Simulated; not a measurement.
# Li4B4H8, a composed functional: a self-consistent calculation at fixed positions

Program: an electronic-structure code (development build), plane waves with its own PAW datasets. The cell is a known structure type with other elements put in, then strained and with its atoms displaced. It was generated, and needn't be a real material.

## Input

Lengths are in Å, energies in eV and positions fractional. Keys for the starting density, mixing and convergence are left out.

```yaml
crystal:
  lattice:
    - [4.821108, -0.014153, -0.011516]
    - [-0.014153, 4.767524, 0.014086]
    - [-0.014114, 0.017264, 5.870736]
  atoms:
    - { symbol: Li, position: [0.800387, 0.807521, 0.997976] }
    - { symbol: Li, position: [0.72448, 0.305973, 0.231904] }
    - { symbol: Li, position: [0.179205, 0.228856, 0.490623] }
    - { symbol: Li, position: [0.297297, 0.688237, 0.757837] }
    - { symbol: B, position: [0.192081, 0.186865, 0.001557] }
    - { symbol: B, position: [0.30218, 0.708994, 0.255538] }
    - { symbol: B, position: [0.808831, 0.833315, 0.503732] }
    - { symbol: B, position: [0.689241, 0.315538, 0.766824] }
    - { symbol: H, position: [0.3463, 0.286551, 0.75736] }
    - { symbol: H, position: [0.207999, 0.850612, 0.011439] }
    - { symbol: H, position: [0.673266, 0.704533, 0.287784] }
    - { symbol: H, position: [0.785275, 0.164967, 0.507453] }
    - { symbol: H, position: [0.861364, 0.225344, 0.973654] }
    - { symbol: H, position: [0.710333, 0.660829, 0.714649] }
    - { symbol: H, position: [0.157918, 0.792751, 0.449527] }
    - { symbol: H, position: [0.277685, 0.347019, 0.238518] }
kpoints:
  mp_grid: { grid: [4, 4, 3], shift: [0.0, 0.0, 0.5] }
magnetization:
  spin_polarized: false
scf:
  occupations: { method: cold, width: 0.0358 }
  lower_state_search: "off"
hamiltonian:
  pseudopotentials: { kind: paw }
  xc: { exchange: { rpw86: 0.86, rpbe: 0.14 }, correlation: lda }
basis:
  ecutwfc: 420
```

## Result

- Free energy: -1607.1744 eV per cell, -100.4484 eV per atom (its zero depends on the PAW datasets)
- Energy extrapolated to zero smearing: -1607.1744 eV per cell
- Valence electrons: 32
- k-points at the start of the run: 26
- Spin: not polarised

Electrons near each atom are the smooth valence density's integral over a sphere (radii in Å: Li 1.40, B 1.15, H 0.66). The spheres may overlap, only waves up to 11 Å⁻¹ are summed, and the values aren't ionic charges.

| Atom | Electrons |
|---|---|
| Li 1 | 2.74 |
| Li 2 | 2.82 |
| Li 3 | 2.88 |
| Li 4 | 2.74 |
| B 5 | 2.47 |
| B 6 | 2.52 |
| B 7 | 2.52 |
| B 8 | 2.47 |
| H 9 | 0.68 |
| H 10 | 0.69 |
| H 11 | 0.68 |
| H 12 | 0.68 |
| H 13 | 0.71 |
| H 14 | 0.68 |
| H 15 | 0.72 |
| H 16 | 0.67 |

Long-wave Fourier components of the smooth valence density, as its integral over the cell times exp(-iG·r), in electrons:

| h k l | d, Å | Re | Im |
|---|---|---|---|
| 0 0 1 | 5.871 | 0.31 | -0.24 |
| 1 0 0 | 4.821 | 0.88 | 0.14 |
| 0 1 0 | 4.767 | -0.14 | -0.27 |
| 1 0 -1 | 3.735 | 0.02 | 0.69 |
| 1 0 1 | 3.717 | -0.37 | -0.51 |
| 0 1 1 | 3.712 | 0.13 | -0.48 |
| 0 1 -1 | 3.690 | 0.16 | 0.13 |
| 1 -1 0 | 3.400 | 2.32 | 0.80 |
| 1 1 0 | 3.380 | 2.54 | -0.23 |
| 1 -1 -1 | 2.952 | -0.73 | -1.26 |
| 0 0 2 | 2.935 | 0.04 | 0.80 |
| 1 -1 1 | 2.933 | -0.10 | -0.48 |
| 1 1 1 | 2.930 | -0.09 | -0.60 |
| 1 1 -1 | 2.928 | 1.09 | -0.64 |

This state isn't known to be the ground state.
